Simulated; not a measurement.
# Ge2Cl6Rb2, a composed functional: a self-consistent calculation at fixed positions

Program: an electronic-structure code (development build), plane waves with its own PAW datasets. The cell is strained, with displaced atoms. It was generated, and needn't be a real material.

## Input

Lengths are in Å, energies in eV and positions fractional. Keys for the starting density, mixing and convergence are left out.

```yaml
crystal:
  lattice:
    - [8.165148, -0.111849, 0.026169]
    - [-0.097189, 6.933206, 0.018256]
    - [-1.649703, 0.037487, 5.618879]
  atoms:
    - { symbol: Ge, position: [0.131711, 0.258379, 0.051063] }
    - { symbol: Ge, position: [0.899489, 0.753284, 0.929117] }
    - { symbol: Cl, position: [0.125582, 0.251883, 0.673094] }
    - { symbol: Cl, position: [0.888191, 0.734053, 0.326684] }
    - { symbol: Cl, position: [0.342229, 0.026842, 0.179569] }
    - { symbol: Cl, position: [0.665528, 0.534515, 0.797381] }
    - { symbol: Cl, position: [0.678763, 0.995682, 0.812631] }
    - { symbol: Cl, position: [0.326807, 0.513537, 0.203956] }
    - { symbol: Rb, position: [0.705252, 0.264138, 0.312416] }
    - { symbol: Rb, position: [0.308849, 0.801921, 0.665583] }
kpoints:
  mp_grid: { grid: [3, 3, 3], shift: [0.0, 0.0, 0.0] }
magnetization:
  spin_polarized: false
scf:
  occupations: { method: fermi_dirac, width: 0.0608 }
  lower_state_search: "off"
hamiltonian:
  pseudopotentials: { kind: paw }
  xc:
    exchange: { pbe: { weight: 1.0, kappa: 0.812, mu: 0.2468 } }
    correlation: pbesol
basis:
  ecutwfc: 420
```

## Result

- Free energy: -21750.1636 eV per cell, -2175.0164 eV per atom (its zero depends on the PAW datasets)
- Energy extrapolated to zero smearing: -21750.1636 eV per cell
- Valence electrons: 88
- k-points at the start of the run: 14
- Spin: not polarised

Electrons near each atom are the smooth valence density's integral over a sphere (radii in Å: Ge 1.40, Cl 1.28, Rb 1.40). The spheres may overlap, only waves up to 11 Å⁻¹ are summed, and the values aren't ionic charges.

| Atom | Electrons |
|---|---|
| Ge 1 | 12.85 |
| Ge 2 | 12.62 |
| Cl 3 | 6.26 |
| Cl 4 | 6.20 |
| Cl 5 | 6.24 |
| Cl 6 | 6.22 |
| Cl 7 | 6.21 |
| Cl 8 | 6.21 |
| Rb 9 | 7.44 |
| Rb 10 | 7.45 |

Long-wave Fourier components of the smooth valence density, as its integral over the cell times exp(-iG·r), in electrons:

| h k l | d, Å | Re | Im |
|---|---|---|---|
| 1 0 0 | 7.840 | 11.1 | -1.78 |
| 0 1 0 | 6.931 | 0.70 | 0.61 |
| 0 0 1 | 5.624 | 19.1 | 1.04 |
| 1 0 -1 | 5.326 | 16.9 | -2.40 |
| 1 -1 0 | 5.259 | 11.3 | -2.60 |
| 1 1 0 | 5.129 | -14.1 | -0.55 |
| 0 1 1 | 4.379 | -10.9 | 2.15 |
| 0 1 -1 | 4.356 | 11.6 | -4.13 |
| 1 -1 -1 | 4.269 | 18.6 | -1.75 |
| 1 1 -1 | 4.179 | -21.3 | 4.36 |
| 1 0 1 | 4.065 | 4.20 | -0.01 |
| 2 0 0 | 3.920 | -15.4 | 0.55 |
| 2 0 -1 | 3.742 | -6.73 | -2.41 |
| 1 -1 1 | 3.521 | 12.0 | 2.49 |

This state isn't known to be the ground state.
